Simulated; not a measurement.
# NCa2, PBE: a self-consistent calculation at fixed positions

Program: an electronic-structure code (development build), plane waves with its own PAW datasets. The cell matches entry 1535922 of the Crystallography Open Database, at 1.013 times its volume per atom.

## Input

Lengths are in Å, energies in eV and positions fractional. Keys for the starting density, mixing and convergence are left out.

```yaml
crystal:
  lattice:
    - [3.568167, 0.0, 0.0]
    - [-1.784084, 3.090125, 0.0]
    - [-1.784084, 1.030038, 6.063775]
  atoms:
    - { symbol: "N", position: [0.0, 0.0, 0.0] }
    - { symbol: Ca, position: [0.2662, 0.7338, 0.7986] }
    - { symbol: Ca, position: [0.7338, 0.2662, 0.2014] }
kpoints:
  mp_grid: { grid: [6, 6, 3], shift: [0.0, 0.0, 0.0] }
magnetization:
  spin_polarized: false
scf:
  occupations: { method: fermi_dirac }
  lower_state_search: "off"
hamiltonian:
  pseudopotentials: { kind: paw }
  xc: pbe
basis:
  ecutwfc: 420
```

## Result

- Free energy: -4019.9439 eV per cell, -1339.9813 eV per atom (its zero depends on the PAW datasets)
- Energy extrapolated to zero smearing: -4019.9319 eV per cell
- Valence electrons: 25
- k-points at the start of the run: 34
- Spin: not polarised

Electrons near each atom are the smooth valence density's integral over a sphere (radii in Å: N 1.02, Ca 1.40). The spheres may overlap, only waves up to 11 Å⁻¹ are summed, and the values aren't ionic charges.

| Atom | Electrons |
|---|---|
| N 1 | 4.79 |
| Ca 2 | 8.64 |
| Ca 3 | 8.64 |

Long-wave Fourier components of the smooth valence density, as its integral over the cell times exp(-iG·r), in electrons:

| h k l | d, Å | Re | Im |
|---|---|---|---|
| 0 0 1 | 6.064 | 9.83 | 0.00 |
| 0 1 0 | 3.046 | 2.51 | 0.00 |
| 1 0 0 | 3.046 | 2.51 | 0.00 |
| 1 -1 -1 | 3.046 | 2.51 | 0.00 |
| 0 0 2 | 3.032 | -5.61 | 0.00 |
| 1 -1 0 | 2.926 | -7.37 | 0.00 |
| 0 1 1 | 2.926 | -7.37 | 0.00 |
| 1 0 -1 | 2.926 | -7.37 | 0.00 |
| 0 1 -1 | 2.556 | 12.0 | 0.00 |
| 1 0 1 | 2.556 | 12.0 | 0.00 |
| 1 -1 -2 | 2.556 | 12.0 | 0.00 |
| 0 1 2 | 2.355 | -1.74 | 0.00 |
| 1 0 -2 | 2.355 | -1.74 | 0.00 |
| 1 -1 1 | 2.355 | -1.74 | 0.00 |

This state isn't known to be the ground state.
